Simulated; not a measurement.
# Cl12Mo4, PBE: a self-consistent calculation at fixed positions

Program: an electronic-structure code (development build), plane waves with its own PAW datasets. The cell matches entry 1538556 of the Crystallography Open Database, at 1.014 times its volume per atom.

## Input

Lengths are in Å, energies in eV and positions fractional. Keys for the starting density, mixing and convergence are left out.

```yaml
crystal:
  lattice:
    - [3.071748, 4.929867, 0.0]
    - [3.071748, -4.929867, 0.0]
    - [0.208758, 0.0, -11.959664]
  atoms:
    - { symbol: Cl, position: [0.982, 0.648, 0.613] }
    - { symbol: Cl, position: [0.352, 0.018, 0.887] }
    - { symbol: Cl, position: [0.018, 0.352, 0.387] }
    - { symbol: Cl, position: [0.648, 0.982, 0.113] }
    - { symbol: Mo, position: [0.025, 0.975, 0.75] }
    - { symbol: Mo, position: [0.975, 0.025, 0.25] }
    - { symbol: Cl, position: [0.687, 0.013, 0.637] }
    - { symbol: Cl, position: [0.987, 0.313, 0.863] }
    - { symbol: Cl, position: [0.313, 0.987, 0.363] }
    - { symbol: Cl, position: [0.013, 0.687, 0.137] }
    - { symbol: Mo, position: [0.309, 0.691, 0.75] }
    - { symbol: Mo, position: [0.691, 0.309, 0.25] }
    - { symbol: Cl, position: [0.347, 0.353, 0.637] }
    - { symbol: Cl, position: [0.647, 0.653, 0.863] }
    - { symbol: Cl, position: [0.653, 0.647, 0.363] }
    - { symbol: Cl, position: [0.353, 0.347, 0.137] }
kpoints:
  mp_grid: { grid: [4, 4, 2], shift: [0.5, 0.5, 0.5] }
magnetization:
  spin_polarized: false
scf:
  occupations: { method: fermi_dirac }
  lower_state_search: "off"
hamiltonian:
  pseudopotentials: { kind: paw }
  xc: pbe
basis:
  ecutwfc: 420
```

## Result

- Free energy: -32790.5775 eV per cell, -2049.4111 eV per atom (its zero depends on the PAW datasets)
- Energy extrapolated to zero smearing: -32790.4060 eV per cell
- Valence electrons: 140
- k-points at the start of the run: 10
- Spin: not polarised

Electrons near each atom are the smooth valence density's integral over a sphere (radii in Å: Cl 1.28, Mo 1.40). The spheres may overlap, only waves up to 11 Å⁻¹ are summed, and the values aren't ionic charges.

| Atom | Electrons |
|---|---|
| Cl 1 | 6.23 |
| Cl 2 | 6.23 |
| Cl 3 | 6.23 |
| Cl 4 | 6.23 |
| Mo 5 | 12.48 |
| Mo 6 | 12.48 |
| Cl 7 | 6.23 |
| Cl 8 | 6.23 |
| Cl 9 | 6.23 |
| Cl 10 | 6.23 |
| Mo 11 | 12.48 |
| Mo 12 | 12.48 |
| Cl 13 | 6.23 |
| Cl 14 | 6.23 |
| Cl 15 | 6.23 |
| Cl 16 | 6.23 |

Long-wave Fourier components of the smooth valence density, as the integral over the cell of the density times exp(-iG·r), in electrons:

| h k l | d, Å | Re | Im |
|---|---|---|---|
| 0 0 2 | 5.980 | -50.3 | 0.00 |
| 0 1 0 | 5.214 | 12.0 | 0.00 |
| 1 0 0 | 5.214 | 12.0 | 0.00 |
| 1 -1 0 | 4.930 | 5.34 | 0.00 |
| 0 1 1 | 4.805 | -16.7 | 0.00 |
| 1 0 1 | 4.805 | 16.7 | 0.00 |
| 0 1 -1 | 4.753 | 23.4 | 0.00 |
| 1 0 -1 | 4.753 | -23.4 | 0.00 |
| 1 -1 1 | 4.558 | -10.3 | 0.00 |
| 1 -1 -1 | 4.558 | 10.3 | 0.00 |
| 0 1 2 | 3.959 | -9.35 | 0.00 |
| 1 0 2 | 3.959 | -9.35 | 0.00 |
| 0 1 -2 | 3.901 | -11.7 | 0.00 |
| 1 0 -2 | 3.901 | -11.7 | 0.00 |

This state isn't known to be the ground state.
